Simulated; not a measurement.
# Bi2Fe2O6, r2SCAN: a self-consistent calculation at fixed positions

Program: an electronic-structure code (development build), plane waves with its own PAW datasets. The cell matches entry 4501315 of the Crystallography Open Database, at 1.014 times its volume per atom.

## Input

Lengths are in Å, energies in eV and positions fractional. Keys for the starting density, mixing and convergence are left out.

```yaml
crystal:
  lattice:
    - [2.79489517, 1.61362935, 4.63346247]
    - [-2.79489517, 1.61362935, 4.63346247]
    - [0.0, -3.22726875, 4.63346247]
  atoms:
    - { symbol: Bi, position: [0.0006, 0.0006, 0.0006] }
    - { symbol: Bi, position: [0.5006, 0.5006, 0.5006] }
    - { symbol: Fe, position: [0.2207, 0.2207, 0.2207] }
    - { symbol: Fe, position: [0.7207, 0.7207, 0.7207] }
    - { symbol: O, position: [0.4017, 0.5261, 0.936] }
    - { symbol: O, position: [0.936, 0.4017, 0.5261] }
    - { symbol: O, position: [0.5261, 0.936, 0.4017] }
    - { symbol: O, position: [0.436, 0.0261, 0.9017] }
    - { symbol: O, position: [0.0261, 0.9017, 0.436] }
    - { symbol: O, position: [0.9017, 0.436, 0.0261] }
kpoints:
  mp_grid: { grid: [4, 4, 4], shift: [0.5, 0.5, 0.5] }
magnetization:
  spin_polarized: false
scf:
  occupations: { method: gaussian, width: 0.0127 }
  lower_state_search: "off"
hamiltonian:
  pseudopotentials: { kind: paw }
  xc: r2scan
basis:
  ecutwfc: 500
```

## Result

- Free energy: -37200.7540 eV per cell, -3720.0754 eV per atom (its zero depends on the PAW datasets)
- Energy extrapolated to zero smearing: -37200.7535 eV per cell
- Valence electrons: 98
- k-points at the start of the run: 10
- Spin: not polarised

Electrons near each atom are the smooth valence density's integral over a sphere (radii in Å: Bi 1.40, Fe 1.40, O 0.95). The spheres may overlap, only waves up to 11 Å⁻¹ are summed, and the values aren't ionic charges.

| Atom | Electrons |
|---|---|
| Bi 1 | 12.59 |
| Bi 2 | 12.59 |
| Fe 3 | 16.03 |
| Fe 4 | 16.03 |
| O 5 | 5.66 |
| O 6 | 5.66 |
| O 7 | 5.66 |
| O 8 | 5.66 |
| O 9 | 5.66 |
| O 10 | 5.66 |

Long-wave Fourier components of the smooth valence density, as its integral over the cell times exp(-iG·r), in electrons:

| h k l | d, Å | Re | Im |
|---|---|---|---|
| 1 0 1 | 3.972 | -10.3 | -16.0 |
| 1 1 0 | 3.972 | -10.3 | -16.0 |
| 0 1 1 | 3.972 | -10.3 | -16.0 |
| 2 1 1 | 2.823 | 26.0 | 8.66 |
| 1 1 2 | 2.823 | 26.0 | 8.66 |
| 1 2 1 | 2.823 | 26.0 | 8.66 |
| 0 1 -1 | 2.795 | 26.7 | 0.00 |
| 1 0 -1 | 2.795 | 26.7 | 0.00 |
| 1 -1 0 | 2.795 | 26.7 | 0.00 |
| 1 0 2 | 2.393 | 8.27 | -7.11 |
| 0 1 2 | 2.393 | -8.27 | 7.11 |
| 2 0 1 | 2.393 | -8.27 | 7.11 |
| 2 1 0 | 2.393 | 8.27 | -7.11 |
| 1 2 0 | 2.393 | -8.27 | 7.11 |

This state isn't known to be the ground state.
